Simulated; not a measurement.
# P2Na6, r2SCAN: a self-consistent calculation at fixed positions

Program: an electronic-structure code (development build), plane waves with its own PAW datasets. The cell is a known structure type with other elements put in, then strained and with its atoms displaced. It was generated, and needn't be a real material.

## Input

Lengths are in Å, energies in eV and positions fractional. Keys for the starting density, mixing and convergence are left out.

```yaml
crystal:
  lattice:
    - [4.935808, 0.011212, -0.053317]
    - [-2.458195, 4.145021, 0.03249]
    - [-0.093146, 0.011764, 8.431941]
  atoms:
    - { symbol: P, position: [0.361738, 0.665806, 0.252174] }
    - { symbol: P, position: [0.665685, 0.347194, 0.732806] }
    - { symbol: Na, position: [0.982538, 0.012796, 0.239751] }
    - { symbol: Na, position: [0.985724, 0.018303, 0.749505] }
    - { symbol: Na, position: [0.330249, 0.650847, 0.585305] }
    - { symbol: Na, position: [0.671091, 0.361694, 0.084835] }
    - { symbol: Na, position: [0.344356, 0.686133, 0.926172] }
    - { symbol: Na, position: [0.662121, 0.341566, 0.41803] }
kpoints:
  mp_grid: { grid: [4, 4, 2], shift: [0.5, 0.0, 0.5] }
magnetization:
  spin_polarized: false
scf:
  occupations: { method: fermi_dirac }
  lower_state_search: "off"
hamiltonian:
  pseudopotentials: { kind: paw }
  xc: r2scan
basis:
  ecutwfc: 500
```

## Result

- Free energy: -10453.4442 eV per cell, -1306.6805 eV per atom (its zero depends on the PAW datasets)
- Energy extrapolated to zero smearing: -10453.4442 eV per cell
- Valence electrons: 64
- k-points at the start of the run: 16
- Spin: not polarised

Electrons near each atom are the smooth valence density's integral over a sphere (radii in Å: P 1.39, Na 1.40). The spheres may overlap, only waves up to 11 Å⁻¹ are summed, and the values aren't ionic charges.

| Atom | Electrons |
|---|---|
| P 1 | 4.42 |
| P 2 | 4.40 |
| Na 3 | 8.40 |
| Na 4 | 8.38 |
| Na 5 | 8.33 |
| Na 6 | 8.31 |
| Na 7 | 8.32 |
| Na 8 | 8.36 |

Long-wave Fourier components of the smooth valence density, as the integral over the cell of the density times exp(-iG·r), in electrons:

| h k l | d, Å | Re | Im |
|---|---|---|---|
| 0 0 1 | 8.430 | 0.16 | -0.36 |
| 1 0 0 | 4.251 | -4.29 | 2.01 |
| 1 -1 0 | 4.233 | -1.09 | 2.35 |
| 0 0 2 | 4.215 | -5.96 | -2.36 |
| 0 1 0 | 4.151 | -4.83 | -0.33 |
| 1 0 -1 | 3.822 | -7.31 | -0.48 |
| 1 -1 -1 | 3.814 | 7.60 | 0.76 |
| 1 0 1 | 3.769 | 8.03 | 0.49 |
| 1 -1 1 | 3.753 | -7.40 | -0.70 |
| 0 1 1 | 3.728 | -5.67 | 2.30 |
| 0 1 -1 | 3.720 | 7.91 | 0.89 |
| 1 0 -2 | 3.019 | -18.4 | -0.71 |
| 1 -1 -2 | 3.018 | -18.3 | -1.12 |
| 1 0 2 | 2.967 | -18.3 | -2.89 |

This state isn't known to be the ground state.
